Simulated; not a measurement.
# La2In2Pd4, r2SCAN: a self-consistent calculation at fixed positions

Program: an electronic-structure code (development build), plane waves with its own PAW datasets. The cell is strained, with displaced atoms. It was generated, and needn't be a real material.

## Input

Lengths are in Å, energies in eV and positions fractional. Keys for the starting density, mixing and convergence are left out.

```yaml
crystal:
  lattice:
    - [2.419861, 4.157223, -0.045962]
    - [-2.116574, 3.98212, -0.002988]
    - [-0.086549, -0.056918, 9.744626]
  atoms:
    - { symbol: La, position: [0.332214, 0.340545, 0.256431] }
    - { symbol: La, position: [0.628863, 0.654084, 0.733204] }
    - { symbol: In, position: [0.027797, 0.981174, 0.992488] }
    - { symbol: In, position: [0.012002, 0.991546, 0.496625] }
    - { symbol: Pd, position: [0.360019, 0.317053, 0.582513] }
    - { symbol: Pd, position: [0.702921, 0.669686, 0.072261] }
    - { symbol: Pd, position: [0.292157, 0.349769, 0.911629] }
    - { symbol: Pd, position: [0.651738, 0.680045, 0.406907] }
kpoints:
  mp_grid: { grid: [5, 5, 2], shift: [0.5, 0.0, 0.5] }
magnetization:
  spin_polarized: false
scf:
  occupations: { method: fermi_dirac }
  lower_state_search: "off"
hamiltonian:
  pseudopotentials: { kind: paw }
  xc: r2scan
basis:
  ecutwfc: 500
```

## Result

- Free energy: -51702.2700 eV per cell, -6462.7838 eV per atom (its zero depends on the PAW datasets)
- Energy extrapolated to zero smearing: -51702.2079 eV per cell
- Valence electrons: 120
- k-points at the start of the run: 25
- Spin: not polarised

Electrons near each atom are the smooth valence density's integral over a sphere (radii in Å: La 1.40, In 1.40, Pd 1.40). The spheres may overlap, only waves up to 11 Å⁻¹ are summed, and the values aren't ionic charges.

| Atom | Electrons |
|---|---|
| La 1 | 8.18 |
| La 2 | 8.20 |
| In 3 | 11.60 |
| In 4 | 11.60 |
| Pd 5 | 17.39 |
| Pd 6 | 17.32 |
| Pd 7 | 17.35 |
| Pd 8 | 17.37 |

Long-wave Fourier components of the smooth valence density, as the integral over the cell of the density times exp(-iG·r), in electrons:

| h k l | d, Å | Re | Im |
|---|---|---|---|
| 0 0 1 | 9.743 | -0.65 | 0.82 |
| 0 0 2 | 4.872 | 36.2 | 3.03 |
| 1 0 0 | 4.087 | -13.6 | -2.71 |
| 1 1 0 | 4.061 | -17.2 | -0.08 |
| 0 1 0 | 3.832 | -14.3 | 2.26 |
| 1 0 -1 | 3.798 | -7.36 | 0.20 |
| 1 1 -1 | 3.763 | 7.44 | -2.46 |
| 1 0 1 | 3.741 | 23.2 | -1.60 |
| 1 1 1 | 3.734 | -17.0 | 1.59 |
| 0 1 1 | 3.579 | 12.1 | 1.32 |
| 0 1 -1 | 3.554 | -17.3 | 2.86 |
| 0 0 3 | 3.248 | 5.41 | 1.23 |
| 1 0 -2 | 3.165 | 6.77 | -1.91 |
| 1 1 -2 | 3.136 | 2.31 | -0.10 |

This state isn't known to be the ground state.
